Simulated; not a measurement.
# B4Fe2Pd4, PBE: a self-consistent calculation at fixed positions

Program: an electronic-structure code (development build), plane waves with its own PAW datasets. The cell is a known structure type with other elements put in, at an estimated volume. It was generated, and needn't be a real material.

## Input

Lengths are in Å, energies in eV and positions fractional. Keys for the starting density, mixing and convergence are left out.

```yaml
crystal:
  lattice:
    - [5.609255, 0.0, 0.0]
    - [0.0, 5.609255, 0.0]
    - [0.0, 0.0, 3.117129]
  atoms:
    - { symbol: B, position: [0.394, 0.894, 0.0] }
    - { symbol: B, position: [0.106, 0.394, 0.0] }
    - { symbol: B, position: [0.606, 0.106, 0.0] }
    - { symbol: B, position: [0.894, 0.606, 0.0] }
    - { symbol: Fe, position: [0.0, 0.0, 0.0] }
    - { symbol: Fe, position: [0.5, 0.5, 0.0] }
    - { symbol: Pd, position: [0.183, 0.683, 0.5] }
    - { symbol: Pd, position: [0.317, 0.183, 0.5] }
    - { symbol: Pd, position: [0.817, 0.317, 0.5] }
    - { symbol: Pd, position: [0.683, 0.817, 0.5] }
kpoints:
  mp_grid: { grid: [3, 3, 6], shift: [0.5, 0.5, 0.0] }
magnetization:
  spin_polarized: false
scf:
  occupations: { method: fermi_dirac }
  lower_state_search: "off"
hamiltonian:
  pseudopotentials: { kind: paw }
  xc: pbe
basis:
  ecutwfc: 420
```

## Result

- Free energy: -37473.6608 eV per cell, -3747.3661 eV per atom (its zero depends on the PAW datasets)
- Energy extrapolated to zero smearing: -37473.4888 eV per cell
- Valence electrons: 116
- k-points at the start of the run: 12
- Spin: not polarised

Electrons near each atom are the smooth valence density's integral over a sphere (radii in Å: B 1.15, Fe 1.40, Pd 1.40). The spheres may overlap, only waves up to 11 Å⁻¹ are summed, and the values aren't ionic charges.

| Atom | Electrons |
|---|---|
| B 1 | 3.18 |
| B 2 | 3.18 |
| B 3 | 3.18 |
| B 4 | 3.18 |
| Fe 5 | 16.17 |
| Fe 6 | 16.17 |
| Pd 7 | 17.82 |
| Pd 8 | 17.82 |
| Pd 9 | 17.82 |
| Pd 10 | 17.82 |

Long-wave Fourier components of the smooth valence density, as its integral over the cell times exp(-iG·r), in electrons:

| h k l | d, Å | Re | Im |
|---|---|---|---|
| 1 1 0 | 3.966 | 12.3 | 0.00 |
| 1 -1 0 | 3.966 | 12.3 | 0.00 |
| 0 0 1 | 3.117 | -18.6 | 0.00 |
| 0 2 0 | 2.805 | -6.01 | 0.00 |
| 2 0 0 | 2.805 | -6.01 | 0.00 |
| 1 2 0 | 2.509 | -24.5 | 0.00 |
| 1 -2 0 | 2.509 | 24.5 | 0.00 |
| 2 1 0 | 2.509 | 24.5 | 0.00 |
| 2 -1 0 | 2.509 | -24.5 | 0.00 |
| 1 1 1 | 2.451 | 24.1 | 0.00 |
| 1 1 -1 | 2.451 | 24.1 | 0.00 |
| 1 -1 1 | 2.451 | 24.1 | 0.00 |
| 1 -1 -1 | 2.451 | 24.1 | 0.00 |
| 0 2 1 | 2.085 | 38.9 | 0.00 |

This state isn't known to be the ground state.
